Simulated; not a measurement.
# Ge2Ba2Ga2H2Pb2I2F2, r2SCAN: a self-consistent calculation at fixed positions

Program: an electronic-structure code (development build), plane waves with its own PAW datasets. The cell is a stack of two films. It was generated, and needn't be a real material.

## Input

Lengths are in Å, energies in eV and positions fractional. Keys for the starting density, mixing and convergence are left out.

```yaml
crystal:
  lattice:
    - [4.197403, -0.018938, -0.007296]
    - [-0.020827, 4.691645, 0.005487]
    - [-0.028923, 0.019779, 16.705351]
  atoms:
    - { symbol: Ge, position: [0.99118, 0.706435, 0.129377] }
    - { symbol: Ge, position: [0.522391, 0.714099, 0.365073] }
    - { symbol: Ba, position: [0.471793, 0.312875, 0.04333] }
    - { symbol: Ba, position: [0.98862, 0.323054, 0.28328] }
    - { symbol: Ga, position: [0.445486, 0.815478, 0.187694] }
    - { symbol: Ga, position: [0.952333, 0.808855, 0.45965] }
    - { symbol: H, position: [0.433578, 0.092321, 0.202934] }
    - { symbol: H, position: [0.011017, 0.102517, 0.453604] }
    - { symbol: Pb, position: [0.654405, 0.097591, 0.832472] }
    - { symbol: Pb, position: [0.106101, 0.579119, 0.672185] }
    - { symbol: I, position: [0.636455, 0.139967, 0.597638] }
    - { symbol: I, position: [0.158676, 0.590229, 0.90276] }
    - { symbol: F, position: [0.61142, 0.597713, 0.749135] }
    - { symbol: F, position: [0.147108, 0.105975, 0.758217] }
kpoints:
  mp_grid: { grid: [4, 4, 1], shift: [0.5, 0.5, 0.5] }
magnetization:
  spin_polarized: false
scf:
  occupations: { method: fermi_dirac }
  lower_state_search: "off"
hamiltonian:
  pseudopotentials: { kind: paw }
  xc: r2scan
basis:
  ecutwfc: 500
```

## Result

- Free energy: -68667.1143 eV per cell, -4904.7939 eV per atom (its zero depends on the PAW datasets)
- Energy extrapolated to zero smearing: -68667.0311 eV per cell
- Valence electrons: 152
- k-points at the start of the run: 8
- Spin: not polarised

Electrons near each atom are the smooth valence density's integral over a sphere (radii in Å: Ge 1.40, Ba 1.40, Ga 1.40, H 0.66, Pb 1.40, I 1.40, F 0.96). The spheres may overlap, only waves up to 11 Å⁻¹ are summed, and the values aren't ionic charges.

| Atom | Electrons |
|---|---|
| Ge 1 | 13.21 |
| Ge 2 | 12.84 |
| Ba 3 | 7.45 |
| Ba 4 | 7.44 |
| Ga 5 | 12.70 |
| Ga 6 | 12.19 |
| H 7 | 0.86 |
| H 8 | 0.77 |
| Pb 9 | 11.79 |
| Pb 10 | 11.77 |
| I 11 | 15.12 |
| I 12 | 15.21 |
| F 13 | 6.70 |
| F 14 | 6.70 |

Long-wave Fourier components of the smooth valence density, as its integral over the cell times exp(-iG·r), in electrons:

| h k l | d, Å | Re | Im |
|---|---|---|---|
| 0 0 1 | 16.705 | 0.05 | 8.26 |
| 0 0 2 | 8.353 | -17.2 | -2.85 |
| 0 0 3 | 5.568 | -11.5 | -4.94 |
| 0 1 0 | 4.691 | -4.88 | 26.6 |
| 0 1 1 | 4.519 | 11.9 | -1.42 |
| 0 1 -1 | 4.514 | -36.3 | 0.15 |
| 1 0 0 | 4.197 | 0.24 | 0.73 |
| 0 0 4 | 4.176 | -25.5 | 10.1 |
| 0 1 2 | 4.095 | -3.98 | -4.45 |
| 0 1 -2 | 4.086 | 6.25 | 3.14 |
| 1 0 -1 | 4.074 | 2.16 | -19.4 |
| 1 0 1 | 4.067 | -0.14 | -12.5 |
| 1 0 -2 | 3.756 | 6.07 | 5.09 |
| 1 0 2 | 3.745 | 10.1 | 2.46 |

This state isn't known to be the ground state.
